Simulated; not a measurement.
# Zr6Al2Fe, PBE: a self-consistent calculation at fixed positions

Program: an electronic-structure code (development build), plane waves with its own PAW datasets. The cell matches entry 8104156 of the Crystallography Open Database, at 1.008 times its volume per atom.

## Input

Lengths are in Å, energies in eV and positions fractional. Keys for the starting density, mixing and convergence are left out.

```yaml
crystal:
  lattice:
    - [7.941464, 0.0, 0.0]
    - [-3.970732, 6.877512, 0.0]
    - [0.0, 0.0, 3.369109]
  atoms:
    - { symbol: Zr, position: [0.2531, 0.0, 0.5] }
    - { symbol: Zr, position: [0.7469, 0.7469, 0.5] }
    - { symbol: Zr, position: [0.0, 0.2531, 0.5] }
    - { symbol: Al, position: [0.3333, 0.6667, 0.5] }
    - { symbol: Al, position: [0.6667, 0.3333, 0.5] }
    - { symbol: Fe, position: [0.0, 0.0, 0.0] }
    - { symbol: Zr, position: [0.6035, 0.0, 0.0] }
    - { symbol: Zr, position: [0.3965, 0.3965, 0.0] }
    - { symbol: Zr, position: [0.0, 0.6035, 0.0] }
kpoints:
  mp_grid: { grid: [3, 3, 5], shift: [0.0, 0.0, 0.0] }
magnetization:
  spin_polarized: false
scf:
  occupations: { method: fermi_dirac }
  lower_state_search: "off"
hamiltonian:
  pseudopotentials: { kind: paw }
  xc: pbe
basis:
  ecutwfc: 420
```

## Result

- Free energy: -30661.3872 eV per cell, -3406.8208 eV per atom (its zero depends on the PAW datasets)
- Energy extrapolated to zero smearing: -30661.1992 eV per cell
- Valence electrons: 94
- k-points at the start of the run: 12
- Spin: not polarised

Electrons near each atom are the smooth valence density's integral over a sphere (radii in Å: Zr 1.40, Al 1.40, Fe 1.40). The spheres may overlap, only waves up to 11 Å⁻¹ are summed, and the values aren't ionic charges.

| Atom | Electrons |
|---|---|
| Zr 1 | 10.10 |
| Zr 2 | 10.10 |
| Zr 3 | 10.10 |
| Al 4 | 2.21 |
| Al 5 | 2.21 |
| Fe 6 | 15.98 |
| Zr 7 | 9.99 |
| Zr 8 | 9.99 |
| Zr 9 | 9.99 |

Long-wave Fourier components of the smooth valence density, as its integral over the cell times exp(-iG·r), in electrons:

| h k l | d, Å | Re | Im |
|---|---|---|---|
| 1 0 0 | 6.878 | 16.5 | 0.00 |
| 0 1 0 | 6.878 | 16.5 | 0.00 |
| 1 -1 0 | 6.878 | 16.5 | 0.00 |
| 1 1 0 | 3.971 | -2.79 | 1.10 |
| 1 -2 0 | 3.971 | -2.79 | 1.10 |
| 2 -1 0 | 3.971 | -2.79 | -1.10 |
| 2 0 0 | 3.439 | 15.1 | 0.00 |
| 0 2 0 | 3.439 | 15.1 | 0.00 |
| 2 -2 0 | 3.439 | 15.1 | 0.00 |
| 0 0 1 | 3.369 | 10.4 | 0.00 |
| 0 1 1 | 3.026 | 2.92 | 0.00 |
| 0 1 -1 | 3.026 | 2.92 | 0.00 |
| 1 0 1 | 3.026 | 2.92 | 0.00 |
| 1 0 -1 | 3.026 | 2.92 | 0.00 |

This state isn't known to be the ground state.
